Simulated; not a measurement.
# Cs3, a composed functional: a self-consistent calculation at fixed positions

Program: an electronic-structure code (development build), plane waves with its own PAW datasets. The system is an isolated atom, molecule or cluster in a periodic box.

## Input

Lengths are in Å, energies in eV and positions fractional. Keys for the starting density, mixing and convergence are left out.

```yaml
crystal:
  lattice:
    - [14.293398, 0.0, 0.0]
    - [0.0, 9.408248, 0.0]
    - [0.0, 0.0, 15.085369]
  atoms:
    - { symbol: Cs, position: [0.500861274, 0.501561985, 0.501161536], spin: 0.3333 }
    - { symbol: Cs, position: [0.30396196, 0.470248262, 0.715767391], spin: 0.3333 }
    - { symbol: Cs, position: [0.69603804, 0.529751738, 0.284232609], spin: 0.3333 }
kpoints:
  mp_grid: { grid: [1, 1, 1], shift: [0.0, 0.0, 0.0] }
magnetization:
  spin_polarized: true
scf:
  occupations: { method: fermi_dirac, width: 0.025 }
hamiltonian:
  pseudopotentials: { kind: paw }
  xc: { exchange: r2scan, correlation: pbesol }
basis:
  ecutwfc: 500
```

## Result

- Free energy: -17086.2328 eV per cell, -5695.4109 eV per atom (its zero depends on the PAW datasets)
- Energy extrapolated to zero smearing: -17086.2328 eV per cell
- Valence electrons: 27
- k-points at the start of the run: 1
- Spin: collinear
- Total spin moment of the cell: about 1.0 μB

Electrons near each atom are the smooth valence density's integral over a sphere (radii in Å: Cs 1.40). The spheres may overlap, only waves up to 11 Å⁻¹ are summed, and the values aren't ionic charges. The spin moments are the program's own, from other spheres that don't overlap.

| Atom | Electrons | Spin moment, μB |
|---|---|---|
| Cs 1 | 6.67 | -0.02 |
| Cs 2 | 6.67 | 0.06 |
| Cs 3 | 6.67 | 0.06 |

Long-wave Fourier components of the smooth valence density, as its integral over the cell times exp(-iG·r), in electrons:

| h k l | d, Å | Re | Im |
|---|---|---|---|
| 0 0 1 | 15.085 | -12.2 | 0.06 |
| 1 0 0 | 14.293 | -14.1 | 0.04 |
| 1 0 1 | 10.376 | 23.7 | -0.10 |
| 1 0 -1 | 10.376 | -5.43 | 0.01 |
| 0 1 0 | 9.408 | -22.4 | 0.08 |
| 0 1 1 | 7.983 | 12.9 | -0.12 |
| 0 1 -1 | 7.983 | 7.75 | -0.02 |
| 1 1 0 | 7.859 | 9.46 | -0.11 |
| 1 -1 0 | 7.859 | 14.4 | 0.03 |
| 0 0 2 | 7.543 | -5.86 | -0.10 |
| 2 0 0 | 7.147 | -3.86 | -0.07 |
| 1 1 1 | 6.970 | -20.6 | 0.16 |
| 1 1 -1 | 6.970 | 5.83 | 0.05 |
| 1 -1 1 | 6.970 | -19.9 | 0.02 |

This state isn't known to be the ground state.
